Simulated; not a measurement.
# Mg4Ti4O12, PBE: a self-consistent calculation at fixed positions

Program: an electronic-structure code (development build), plane waves with its own PAW datasets. The cell matches entry 9010587 of the Crystallography Open Database, at 1.037 times its volume per atom.

## Input

Lengths are in Å, energies in eV and positions fractional. Keys for the starting density, mixing and convergence are left out.

```yaml
crystal:
  lattice:
    - [0.0, 2.95531095, 9.38269824]
    - [5.11876117, 0.0, 0.0]
    - [0.0, -2.95532107, 4.69134912]
  atoms:
    - { symbol: Mg, position: [0.35986, 0.0, 0.35986] }
    - { symbol: Mg, position: [0.85986, 0.5, 0.35986] }
    - { symbol: Mg, position: [0.14014, 0.5, 0.64014] }
    - { symbol: Mg, position: [0.64014, 0.0, 0.64014] }
    - { symbol: Ti, position: [0.1459, 0.0, 0.1459] }
    - { symbol: Ti, position: [0.6459, 0.5, 0.1459] }
    - { symbol: Ti, position: [0.3541, 0.5, 0.8541] }
    - { symbol: Ti, position: [0.8541, 0.0, 0.8541] }
    - { symbol: O, position: [0.256455, 0.308445, 0.22434] }
    - { symbol: O, position: [0.756455, 0.808445, 0.22434] }
    - { symbol: O, position: [0.39462, 0.82972, 0.94801] }
    - { symbol: O, position: [0.89462, 0.32972, 0.94801] }
    - { symbol: O, position: [0.086175, 0.861835, 0.5649] }
    - { symbol: O, position: [0.586175, 0.361835, 0.5649] }
    - { symbol: O, position: [0.243545, 0.191555, 0.77566] }
    - { symbol: O, position: [0.743545, 0.691555, 0.77566] }
    - { symbol: O, position: [0.10538, 0.67028, 0.05199] }
    - { symbol: O, position: [0.60538, 0.17028, 0.05199] }
    - { symbol: O, position: [0.413825, 0.638165, 0.4351] }
    - { symbol: O, position: [0.913825, 0.138165, 0.4351] }
kpoints:
  mp_grid: { grid: [3, 4, 4], shift: [0.5, 0.5, 0.0] }
magnetization:
  spin_polarized: false
scf:
  occupations: { method: fermi_dirac }
hamiltonian:
  pseudopotentials: { kind: paw }
  xc: pbe
basis:
  ecutwfc: 420
```

## Result

- Free energy: -24532.4489 eV per cell, -1226.6224 eV per atom (its zero depends on the PAW datasets)
- Energy extrapolated to zero smearing: -24532.4489 eV per cell
- Valence electrons: 160
- k-points at the start of the run: 24
- Spin: not polarised

Electrons near each atom are the smooth valence density's integral over a sphere (radii in Å: Mg 1.40, Ti 1.40, O 0.95). The spheres may overlap, only waves up to 11 Å⁻¹ are summed, and the values aren't ionic charges.

| Atom | Electrons |
|---|---|
| Mg 1 | 9.45 |
| Mg 2 | 9.45 |
| Mg 3 | 9.45 |
| Mg 4 | 9.45 |
| Ti 5 | 11.92 |
| Ti 6 | 11.92 |
| Ti 7 | 11.92 |
| Ti 8 | 11.92 |
| O 9 | 5.75 |
| O 10 | 5.75 |
| O 11 | 5.75 |
| O 12 | 5.75 |
| O 13 | 5.75 |
| O 14 | 5.75 |
| O 15 | 5.75 |
| O 16 | 5.75 |
| O 17 | 5.75 |
| O 18 | 5.75 |
| O 19 | 5.75 |
| O 20 | 5.75 |

Long-wave Fourier components of the smooth valence density, as its integral over the cell times exp(-iG·r), in electrons:

| h k l | d, Å | Re | Im |
|---|---|---|---|
| 2 0 1 | 4.691 | -10.4 | 0.00 |
| 0 0 1 | 4.228 | 5.09 | 0.00 |
| 1 1 0 | 4.228 | 5.09 | 0.00 |
| 1 -1 0 | 4.228 | 5.09 | 0.00 |
| 1 1 1 | 3.751 | -20.2 | 0.00 |
| 1 -1 1 | 3.751 | -20.2 | 0.00 |
| 2 0 0 | 3.751 | -20.2 | 0.00 |
| 2 0 2 | 2.756 | -44.2 | 0.00 |
| 3 1 1 | 2.756 | -44.2 | 0.00 |
| 3 -1 1 | 2.756 | -44.2 | 0.00 |
| 0 2 0 | 2.559 | 28.1 | 0.00 |
| 1 1 -1 | 2.559 | 28.1 | 0.00 |
| 1 -1 -1 | 2.559 | 28.1 | 0.00 |
| 3 1 2 | 2.376 | 2.60 | 0.00 |

This state isn't known to be the ground state.
